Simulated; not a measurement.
# Li2Tm2F8, PBE: a self-consistent calculation at fixed positions

Program: an electronic-structure code (development build), plane waves with its own PAW datasets. The cell is a known structure type with other elements put in, then strained and with its atoms displaced. It was generated, and needn't be a real material.

## Input

Lengths are in Å, energies in eV and positions fractional. Keys for the starting density, mixing and convergence are left out.

```yaml
crystal:
  lattice:
    - [0.017908, 5.136183, 0.129824]
    - [5.147097, 0.017908, 0.011614]
    - [2.570526, 2.443162, -5.057074]
  atoms:
    - { symbol: Li, position: [0.38318, 0.12581, 0.753224] }
    - { symbol: Li, position: [0.622818, 0.880548, 0.234178] }
    - { symbol: Tm, position: [0.875395, 0.630514, 0.739431] }
    - { symbol: Tm, position: [0.128214, 0.365711, 0.255531] }
    - { symbol: F, position: [0.873641, 0.680429, 0.081091] }
    - { symbol: F, position: [0.19063, 0.071155, 0.568303] }
    - { symbol: F, position: [0.562505, 0.237271, 0.087058] }
    - { symbol: F, position: [0.72663, 0.368364, 0.58964] }
    - { symbol: F, position: [0.127364, 0.332575, 0.910483] }
    - { symbol: F, position: [0.818821, 0.958482, 0.416405] }
    - { symbol: F, position: [0.453778, 0.755087, 0.915828] }
    - { symbol: F, position: [0.260373, 0.640451, 0.405963] }
kpoints:
  mp_grid: { grid: [4, 4, 4], shift: [0.5, 0.5, 0.0] }
magnetization:
  spin_polarized: false
scf:
  occupations: { method: fermi_dirac }
  lower_state_search: "off"
hamiltonian:
  pseudopotentials: { kind: paw }
  xc: pbe
basis:
  ecutwfc: 420
```

## Result

- Free energy: -32717.3615 eV per cell, -2726.4468 eV per atom (its zero depends on the PAW datasets)
- Energy extrapolated to zero smearing: -32716.8242 eV per cell
- Valence electrons: 108
- k-points at the start of the run: 32
- Spin: not polarised

Electrons near each atom are the smooth valence density's integral over a sphere (radii in Å: Li 1.40, Tm 1.40, F 0.96). The spheres may overlap, only waves up to 11 Å⁻¹ are summed, and the values aren't ionic charges.

| Atom | Electrons |
|---|---|
| Li 1 | 4.03 |
| Li 2 | 4.16 |
| Tm 3 | 20.94 |
| Tm 4 | 20.99 |
| F 5 | 6.76 |
| F 6 | 6.78 |
| F 7 | 6.76 |
| F 8 | 6.76 |
| F 9 | 6.77 |
| F 10 | 6.78 |
| F 11 | 6.76 |
| F 12 | 6.76 |

Long-wave Fourier components of the smooth valence density, as its integral over the cell times exp(-iG·r), in electrons:

| h k l | d, Å | Re | Im |
|---|---|---|---|
| 0 0 1 | 5.123 | -1.74 | -0.54 |
| 1 0 0 | 4.685 | 23.7 | 0.17 |
| 0 1 0 | 4.607 | -23.7 | -0.99 |
| 0 1 1 | 4.591 | -24.6 | -0.55 |
| 1 0 1 | 4.496 | -25.7 | 0.41 |
| 1 1 1 | 3.646 | 1.34 | -0.66 |
| 1 -1 0 | 3.622 | 0.89 | 0.41 |
| 1 1 0 | 3.028 | -33.0 | 0.59 |
| 1 -1 -1 | 3.005 | -33.7 | 1.30 |
| 1 1 2 | 2.917 | 32.1 | 0.79 |
| 1 0 -1 | 2.913 | 8.51 | 0.81 |
| 1 -1 1 | 2.912 | 30.6 | 1.05 |
| 0 1 -1 | 2.851 | 8.88 | 2.32 |
| 0 1 2 | 2.840 | 9.62 | 0.88 |

This state isn't known to be the ground state.
